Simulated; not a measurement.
# Ge2Ag2La2, PBE: a self-consistent calculation at fixed positions

Program: an electronic-structure code (development build), plane waves with its own PAW datasets. The cell matches entry 1509369 of the Crystallography Open Database, at 0.990 times its volume per atom.

## Input

Lengths are in Å, energies in eV and positions fractional. Keys for the starting density, mixing and convergence are left out.

```yaml
crystal:
  lattice:
    - [2.271818, 3.934905, 0.0]
    - [-2.271818, 3.934905, 0.0]
    - [0.0, 0.0, 7.870806]
  atoms:
    - { symbol: Ge, position: [0.3333, 0.3334, 0.4582] }
    - { symbol: Ge, position: [0.6666, 0.6667, 0.9582] }
    - { symbol: Ag, position: [0.3333, 0.3334, 0.0014] }
    - { symbol: Ag, position: [0.6666, 0.6667, 0.5014] }
    - { symbol: La, position: [0.0, 0.0, 0.25] }
    - { symbol: La, position: [0.0, 0.0, 0.75] }
kpoints:
  mp_grid: { grid: [5, 5, 3], shift: [0.0, 0.0, 0.0] }
magnetization:
  spin_polarized: false
scf:
  occupations: { method: cold, width: 0.0125 }
  lower_state_search: "off"
hamiltonian:
  pseudopotentials: { kind: paw }
  xc: pbe
basis:
  ecutwfc: 420
```

## Result

- Free energy: -36275.0788 eV per cell, -6045.8465 eV per atom (its zero depends on the PAW datasets)
- Energy extrapolated to zero smearing: -36275.0787 eV per cell
- Valence electrons: 88
- k-points at the start of the run: 24
- Spin: not polarised

Electrons near each atom are the smooth valence density's integral over a sphere (radii in Å: Ge 1.40, Ag 1.40, La 1.40). The spheres may overlap, only waves up to 11 Å⁻¹ are summed, and the values aren't ionic charges.

| Atom | Electrons |
|---|---|
| Ge 1 | 13.00 |
| Ge 2 | 13.00 |
| Ag 3 | 18.20 |
| Ag 4 | 18.20 |
| La 5 | 8.22 |
| La 6 | 8.22 |

Long-wave Fourier components of the smooth valence density, as the integral over the cell of the density times exp(-iG·r), in electrons:

| h k l | d, Å | Re | Im |
|---|---|---|---|
| 0 0 2 | 3.935 | 37.1 | 10.7 |
| 1 1 0 | 3.935 | -14.3 | 0.00 |
| 0 1 0 | 3.935 | -14.3 | 0.01 |
| 1 0 0 | 3.935 | -14.3 | -0.01 |
| 1 1 1 | 3.520 | 5.04 | 6.52 |
| 1 1 -1 | 3.520 | -5.04 | 6.52 |
| 0 1 1 | 3.520 | -5.04 | -6.52 |
| 0 1 -1 | 3.520 | 5.03 | -6.52 |
| 1 0 1 | 3.520 | -5.03 | -6.52 |
| 1 0 -1 | 3.520 | 5.04 | -6.52 |
| 1 1 2 | 2.783 | -26.8 | -4.44 |
| 1 1 -2 | 2.783 | -26.8 | 4.44 |
| 0 1 2 | 2.783 | -26.8 | -4.44 |
| 0 1 -2 | 2.783 | -26.8 | 4.46 |

This state isn't known to be the ground state.
